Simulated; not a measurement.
# S8Sm4Cu2Cs2, r2SCAN: a self-consistent calculation at fixed positions

Program: an electronic-structure code (development build), plane waves with its own PAW datasets. The cell is a known structure type with other elements put in, at an estimated volume. It was generated, and needn't be a real material.

## Input

Lengths are in Å, energies in eV and positions fractional. Keys for the starting density, mixing and convergence are left out.

```yaml
crystal:
  lattice:
    - [4.085614, 0.0, 0.0]
    - [2.042807, -7.09495, 0.0]
    - [0.0, 0.0, -14.098895]
  atoms:
    - { symbol: S, position: [0.25978, 0.48044, 0.39159] }
    - { symbol: S, position: [0.74022, 0.51956, 0.89159] }
    - { symbol: S, position: [0.74022, 0.51956, 0.60841] }
    - { symbol: S, position: [0.25978, 0.48044, 0.10841] }
    - { symbol: Sm, position: [0.36592, 0.26816, 0.93875] }
    - { symbol: Sm, position: [0.63408, 0.73184, 0.43875] }
    - { symbol: Sm, position: [0.63408, 0.73184, 0.06125] }
    - { symbol: Sm, position: [0.36592, 0.26816, 0.56125] }
    - { symbol: Cu, position: [0.83369, 0.33262, 0.75] }
    - { symbol: Cu, position: [0.16631, 0.66738, 0.25] }
    - { symbol: S, position: [0.42192, 0.15616, 0.75] }
    - { symbol: S, position: [0.57808, 0.84384, 0.25] }
    - { symbol: Cs, position: [0.1072, 0.7856, 0.75] }
    - { symbol: Cs, position: [0.8928, 0.2144, 0.25] }
    - { symbol: S, position: [0.0, 0.0, 0.0] }
    - { symbol: S, position: [0.0, 0.0, 0.5] }
kpoints:
  mp_grid: { grid: [5, 3, 2], shift: [0.5, 0.0, 0.5] }
magnetization:
  spin_polarized: false
scf:
  occupations: { method: fermi_dirac }
  lower_state_search: standard
hamiltonian:
  pseudopotentials: { kind: paw }
  xc: r2scan
basis:
  ecutwfc: 500
```

## Result

- Free energy: -64922.3216 eV per cell, -4057.6451 eV per atom (its zero depends on the PAW datasets)
- Energy extrapolated to zero smearing: -64921.9179 eV per cell
- Valence electrons: 168
- k-points at the start of the run: 8
- Spin: not polarised

Electrons near each atom are the smooth valence density's integral over a sphere (radii in Å: S 1.32, Sm 1.40, Cu 1.40, Cs 1.40). The spheres may overlap, only waves up to 11 Å⁻¹ are summed, and the values aren't ionic charges.

| Atom | Electrons |
|---|---|
| S 1 | 5.42 |
| S 2 | 5.42 |
| S 3 | 5.42 |
| S 4 | 5.42 |
| Sm 5 | 13.60 |
| Sm 6 | 13.60 |
| Sm 7 | 13.60 |
| Sm 8 | 13.60 |
| Cu 9 | 18.55 |
| Cu 10 | 18.55 |
| S 11 | 5.43 |
| S 12 | 5.43 |
| Cs 13 | 6.72 |
| Cs 14 | 6.72 |
| S 15 | 5.34 |
| S 16 | 5.34 |

Long-wave Fourier components of the smooth valence density, as its integral over the cell times exp(-iG·r), in electrons:

| h k l | d, Å | Re | Im |
|---|---|---|---|
| 0 1 0 | 7.095 | -25.5 | 0.00 |
| 0 0 2 | 7.049 | -6.03 | 0.00 |
| 0 1 1 | 6.338 | 44.4 | 0.00 |
| 0 1 -1 | 6.338 | -44.4 | 0.00 |
| 0 1 2 | 5.001 | 10.6 | 0.00 |
| 0 1 -2 | 5.001 | 10.6 | 0.00 |
| 1 0 0 | 3.926 | -4.96 | 0.00 |
| 1 1 0 | 3.926 | -4.97 | 0.00 |
| 0 1 3 | 3.918 | 11.9 | 0.00 |
| 0 1 -3 | 3.918 | -11.9 | 0.00 |
| 1 0 1 | 3.782 | -16.1 | 0.00 |
| 1 0 -1 | 3.782 | 16.1 | 0.00 |
| 1 1 1 | 3.782 | 16.1 | 0.00 |
| 1 1 -1 | 3.782 | -16.1 | 0.00 |

This state isn't known to be the ground state.
